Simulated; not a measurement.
# FeO3La, r2SCAN with spin-orbit coupling: a self-consistent calculation at fixed positions

Program: an electronic-structure code (development build), plane waves with its own PAW datasets. The cell matches entry 1542144 of the Crystallography Open Database, at 1.040 times its volume per atom.

## Input

Lengths are in Å, energies in eV and positions fractional. Keys for the starting density, mixing and convergence are left out.

```yaml
crystal:
  lattice:
    - [3.940556, 0.0, 0.0]
    - [0.0, 3.940556, 0.0]
    - [0.0, 0.0, 3.940556]
  atoms:
    - { symbol: Fe, position: [0.5, 0.5, 0.5] }
    - { symbol: O, position: [0.5, 0.5, 0.0] }
    - { symbol: O, position: [0.0, 0.5, 0.5] }
    - { symbol: O, position: [0.5, 0.0, 0.5] }
    - { symbol: La, position: [0.0, 0.0, 0.0] }
kpoints:
  mp_grid: { grid: [5, 5, 5], shift: [0.5, 0.5, 0.5] }
magnetization:
  noncollinear: true
  spin_orbit: true
scf:
  occupations: { method: fermi_dirac }
hamiltonian:
  pseudopotentials: { kind: paw_fr }
  xc: r2scan
basis:
  ecutwfc: 500
```

## Result

- Free energy: -12445.2971 eV per cell, -2489.0594 eV per atom (its zero depends on the PAW datasets)
- Energy extrapolated to zero smearing: -12445.2125 eV per cell
- Valence electrons: 45
- k-points at the start of the run: 10
- Spin: spinor wavefunctions, with every site's spin moment under 0.01 μB

Electrons near each atom are the smooth valence density's integral over a sphere (radii in Å: Fe 1.40, O 0.95, La 1.40). The spheres may overlap, only waves up to 11 Å⁻¹ are summed, and the values aren't ionic charges.

| Atom | Electrons |
|---|---|
| Fe 1 | 16.41 |
| O 2 | 5.70 |
| O 3 | 5.70 |
| O 4 | 5.70 |
| La 5 | 8.00 |

Long-wave Fourier components of the smooth valence density, as the integral over the cell of the density times exp(-iG·r), in electrons:

| h k l | d, Å | Re | Im |
|---|---|---|---|
| 0 0 1 | 3.941 | -12.2 | 0.00 |
| 0 1 0 | 3.941 | -12.2 | 0.00 |
| 1 0 0 | 3.941 | -12.2 | 0.00 |
| 0 1 1 | 2.786 | 9.98 | 0.00 |
| 0 1 -1 | 2.786 | 9.98 | 0.00 |
| 1 0 1 | 2.786 | 9.98 | 0.00 |
| 1 0 -1 | 2.786 | 9.98 | 0.00 |
| 1 1 0 | 2.786 | 9.98 | 0.00 |
| 1 -1 0 | 2.786 | 9.98 | 0.00 |
| 1 1 1 | 2.275 | 3.48 | 0.00 |
| 1 1 -1 | 2.275 | 3.48 | 0.00 |
| 1 -1 1 | 2.275 | 3.48 | 0.00 |
| 1 -1 -1 | 2.275 | 3.48 | 0.00 |
| 0 0 2 | 1.970 | 18.4 | 0.00 |

A later search on this cell and these settings reached a state 237 meV per atom lower, so the state above isn't the ground state.
